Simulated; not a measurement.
# Rb2Pa2F12, PBE: a self-consistent calculation at fixed positions

Program: an electronic-structure code (development build), plane waves with its own PAW datasets. The cell is disordered. It was generated, and needn't be a real material.

## Input

Lengths are in Å, energies in eV and positions fractional. Keys for the starting density, mixing and convergence are left out.

```yaml
crystal:
  lattice:
    - [6.173147, 0.118663, -0.845871]
    - [-0.592617, 7.689569, -2.340113]
    - [-1.578524, 1.366163, 6.624208]
  atoms:
    - { symbol: Rb, position: [0.362977, 0.500628, 0.580513] }
    - { symbol: Rb, position: [0.766628, 0.327955, 0.127327] }
    - { symbol: Pa, position: [0.983246, 0.719374, 0.881917] }
    - { symbol: Pa, position: [0.459904, 0.993585, 0.66135] }
    - { symbol: F, position: [0.743211, 0.950187, 0.086367] }
    - { symbol: F, position: [0.361035, 0.188776, 0.311134] }
    - { symbol: F, position: [0.060183, 0.190218, 0.52348] }
    - { symbol: F, position: [0.834188, 0.452191, 0.562865] }
    - { symbol: F, position: [0.263319, 0.933184, 0.225914] }
    - { symbol: F, position: [0.528985, 0.710788, 0.125812] }
    - { symbol: F, position: [0.694286, 0.627359, 0.381733] }
    - { symbol: F, position: [0.916414, 0.956235, 0.475125] }
    - { symbol: F, position: [0.317004, 0.035049, 0.012514] }
    - { symbol: F, position: [0.03239, 0.367311, 0.803723] }
    - { symbol: F, position: [0.626038, 0.025784, 0.294383] }
    - { symbol: F, position: [0.755632, 0.194377, 0.51868] }
kpoints:
  mp_grid: { grid: [3, 3, 3], shift: [0.5, 0.5, 0.0] }
magnetization:
  spin_polarized: false
scf:
  occupations: { method: fermi_dirac }
  lower_state_search: "off"
hamiltonian:
  pseudopotentials: { kind: paw }
  xc: pbe
basis:
  ecutwfc: 420
```

## Result

- Free energy: -43511.1101 eV per cell, -2719.4444 eV per atom (its zero depends on the PAW datasets)
- Energy extrapolated to zero smearing: -43510.6448 eV per cell
- Valence electrons: 128
- k-points at the start of the run: 14
- Spin: not polarised

Electrons near each atom are the smooth valence density's integral over a sphere (radii in Å: Rb 1.40, Pa 1.40, F 0.96). The spheres may overlap, only waves up to 11 Å⁻¹ are summed, and the values aren't ionic charges.

| Atom | Electrons |
|---|---|
| Rb 1 | 7.44 |
| Rb 2 | 7.43 |
| Pa 3 | 9.39 |
| Pa 4 | 9.33 |
| F 5 | 6.54 |
| F 6 | 6.54 |
| F 7 | 6.54 |
| F 8 | 6.53 |
| F 9 | 6.56 |
| F 10 | 6.51 |
| F 11 | 6.50 |
| F 12 | 6.50 |
| F 13 | 6.54 |
| F 14 | 6.55 |
| F 15 | 6.44 |
| F 16 | 6.50 |

Long-wave Fourier components of the smooth valence density, as the integral over the cell of the density times exp(-iG·r), in electrons:

| h k l | d, Å | Re | Im |
|---|---|---|---|
| 0 1 0 | 8.031 | 20.0 | -6.47 |
| 0 0 1 | 6.481 | -14.2 | -9.90 |
| 1 0 0 | 5.830 | -2.78 | 13.1 |
| 1 0 -1 | 5.380 | -9.57 | -25.5 |
| 0 1 -1 | 5.262 | 2.08 | 32.3 |
| 0 1 1 | 4.850 | 5.50 | 0.86 |
| 1 -1 0 | 4.819 | -9.43 | -1.77 |
| 1 1 0 | 4.623 | -13.0 | -13.8 |
| 1 1 -1 | 4.531 | -2.88 | 6.19 |
| 1 -1 -1 | 4.411 | -3.71 | 0.79 |
| 0 2 0 | 4.015 | 13.6 | -2.16 |
| 1 0 1 | 3.729 | 3.62 | 10.4 |
| 0 2 -1 | 3.548 | -1.18 | 9.21 |
| 1 -1 1 | 3.485 | -11.2 | -12.7 |

This state isn't known to be the ground state.
